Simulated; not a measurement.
# Ni10Gd2, r2SCAN: a self-consistent calculation at fixed positions

Program: an electronic-structure code (development build), plane waves with its own PAW datasets. The cell is a known structure type with other elements put in, at an estimated volume. It was generated, and needn't be a real material.

## Input

Lengths are in Å, energies in eV and positions fractional. Keys for the starting density, mixing and convergence are left out.

```yaml
crystal:
  lattice:
    - [4.94740929, 8.5691634, 0.0]
    - [-2.47370465, 4.2845817, 0.0]
    - [0.0, 0.0, 4.00533302]
  atoms:
    - { symbol: Ni, position: [0.16665, 0.3334, 0.0], spin: 2.0 }
    - { symbol: Ni, position: [0.66665, 0.3334, 0.0], spin: 2.0 }
    - { symbol: Ni, position: [0.3333, 0.6667, 0.0], spin: 2.0 }
    - { symbol: Ni, position: [0.8333, 0.6667, 0.0], spin: 2.0 }
    - { symbol: Ni, position: [0.25, 0.5, 0.5], spin: 2.0 }
    - { symbol: Ni, position: [0.75, 0.5, 0.5], spin: 2.0 }
    - { symbol: Ni, position: [0.25, 0.0, 0.5], spin: 2.0 }
    - { symbol: Ni, position: [0.75, 0.0, 0.5], spin: 2.0 }
    - { symbol: Ni, position: [0.0, 0.5, 0.5], spin: 2.0 }
    - { symbol: Ni, position: [0.5, 0.5, 0.5], spin: 2.0 }
    - { symbol: Gd, position: [0.0, 0.0, 0.0], spin: 7.0 }
    - { symbol: Gd, position: [0.5, 0.0, 0.0], spin: 7.0 }
kpoints:
  mp_grid: { grid: [2, 4, 5], shift: [0.0, 0.0, 0.0] }
magnetization:
  spin_polarized: true
scf:
  occupations: { method: fermi_dirac, width: 0.0631 }
hamiltonian:
  pseudopotentials: { kind: paw }
  xc: r2scan
basis:
  ecutwfc: 500
```

## Result

- Free energy: -77148.5222 eV per cell, -6429.0435 eV per atom (its zero depends on the PAW datasets)
- Energy extrapolated to zero smearing: -77148.4520 eV per cell
- Valence electrons: 216
- k-points at the start of the run: 18
- Spin: collinear

Electrons near each atom are the smooth valence density's integral over a sphere (radii in Å: Ni 1.38, Gd 1.40). The spheres may overlap, only waves up to 11 Å⁻¹ are summed, and the values aren't ionic charges. The spin moments are the program's own, from other spheres that don't overlap.

| Atom | Electrons | Spin moment, μB |
|---|---|---|
| Ni 1 | 17.85 | -0.50 |
| Ni 2 | 17.85 | -0.50 |
| Ni 3 | 17.85 | -0.50 |
| Ni 4 | 17.85 | -0.50 |
| Ni 5 | 17.83 | -0.62 |
| Ni 6 | 17.83 | -0.62 |
| Ni 7 | 17.83 | -0.62 |
| Ni 8 | 17.83 | -0.62 |
| Ni 9 | 17.83 | -0.62 |
| Ni 10 | 17.83 | -0.62 |
| Gd 11 | 15.72 | 7.12 |
| Gd 12 | 15.72 | 7.12 |

Long-wave Fourier components of the smooth valence density, as its integral over the cell times exp(-iG·r), in electrons:

| h k l | d, Å | Re | Im |
|---|---|---|---|
| 0 1 0 | 4.285 | -35.8 | 0.01 |
| 2 0 0 | 4.285 | -35.8 | -0.01 |
| 2 1 0 | 4.285 | -35.7 | 0.00 |
| 0 0 1 | 4.005 | -4.80 | 0.00 |
| 0 1 1 | 2.926 | 20.3 | 0.01 |
| 0 1 -1 | 2.926 | 20.3 | 0.01 |
| 2 0 1 | 2.926 | 20.3 | -0.01 |
| 2 0 -1 | 2.926 | 20.3 | -0.01 |
| 2 1 1 | 2.926 | 20.3 | 0.00 |
| 2 1 -1 | 2.926 | 20.3 | 0.00 |
| 2 -1 0 | 2.474 | 41.4 | 0.03 |
| 2 2 0 | 2.474 | 41.4 | -0.02 |
| 4 1 0 | 2.474 | 41.4 | 0.02 |
| 0 2 0 | 2.142 | 58.4 | 0.01 |

This state isn't known to be the ground state.
